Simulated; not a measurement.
# Rb3AuO, PBE: a self-consistent calculation at fixed positions

Program: an electronic-structure code (development build), plane waves with its own PAW datasets. The cell is strained, with displaced atoms. It was generated, and needn't be a real material.

## Input

Lengths are in Å, energies in eV and positions fractional. Keys for the starting density, mixing and convergence are left out.

```yaml
crystal:
  lattice:
    - [5.493227, -0.02192, 0.024689]
    - [-0.02192, 5.538089, -0.012383]
    - [0.024689, -0.012383, 5.477537]
  atoms:
    - { symbol: Rb, position: [0.415018, 0.474442, 0.007725] }
    - { symbol: Rb, position: [0.973083, 0.449576, 0.48103] }
    - { symbol: Rb, position: [0.45466, 0.025945, 0.512525] }
    - { symbol: Au, position: [0.041749, 0.979923, 0.969178] }
    - { symbol: O, position: [0.483067, 0.489298, 0.496976] }
kpoints:
  mp_grid: { grid: [4, 3, 4], shift: [0.5, 0.5, 0.0] }
magnetization:
  spin_polarized: false
scf:
  occupations: { method: fermi_dirac, width: 0.0572 }
  lower_state_search: "off"
hamiltonian:
  pseudopotentials: { kind: paw }
  xc: pbe
basis:
  ecutwfc: 420
```

## Result

- Free energy: -23519.4374 eV per cell, -4703.8875 eV per atom (its zero depends on the PAW datasets)
- Energy extrapolated to zero smearing: -23519.4367 eV per cell
- Valence electrons: 52
- k-points at the start of the run: 24
- Spin: not polarised

Electrons near each atom are the smooth valence density's integral over a sphere (radii in Å: Rb 1.40, Au 1.40, O 0.95). The spheres may overlap, only waves up to 11 Å⁻¹ are summed, and the values aren't ionic charges.

| Atom | Electrons |
|---|---|
| Rb 1 | 7.50 |
| Rb 2 | 7.49 |
| Rb 3 | 7.51 |
| Au 4 | 17.77 |
| O 5 | 5.53 |

Long-wave Fourier components of the smooth valence density, as the integral over the cell of the density times exp(-iG·r), in electrons:

| h k l | d, Å | Re | Im |
|---|---|---|---|
| 0 1 0 | 5.538 | 3.86 | -2.65 |
| 1 0 0 | 5.493 | 4.20 | -9.20 |
| 0 0 1 | 5.477 | 3.37 | 2.46 |
| 1 -1 0 | 3.915 | 13.4 | -4.73 |
| 0 1 -1 | 3.903 | 14.2 | -0.34 |
| 1 0 1 | 3.896 | 14.9 | -3.32 |
| 0 1 1 | 3.886 | 13.1 | 7.91 |
| 1 1 0 | 3.885 | 13.4 | -0.77 |
| 1 0 -1 | 3.861 | 13.2 | -7.11 |
| 1 -1 1 | 3.200 | 20.5 | 0.25 |
| 1 1 1 | 3.173 | 19.4 | 5.26 |
| 1 -1 -1 | 3.171 | 17.8 | -4.01 |
| 1 1 -1 | 3.164 | 18.8 | 0.79 |
| 0 2 0 | 2.769 | 24.9 | 5.54 |

This state isn't known to be the ground state.
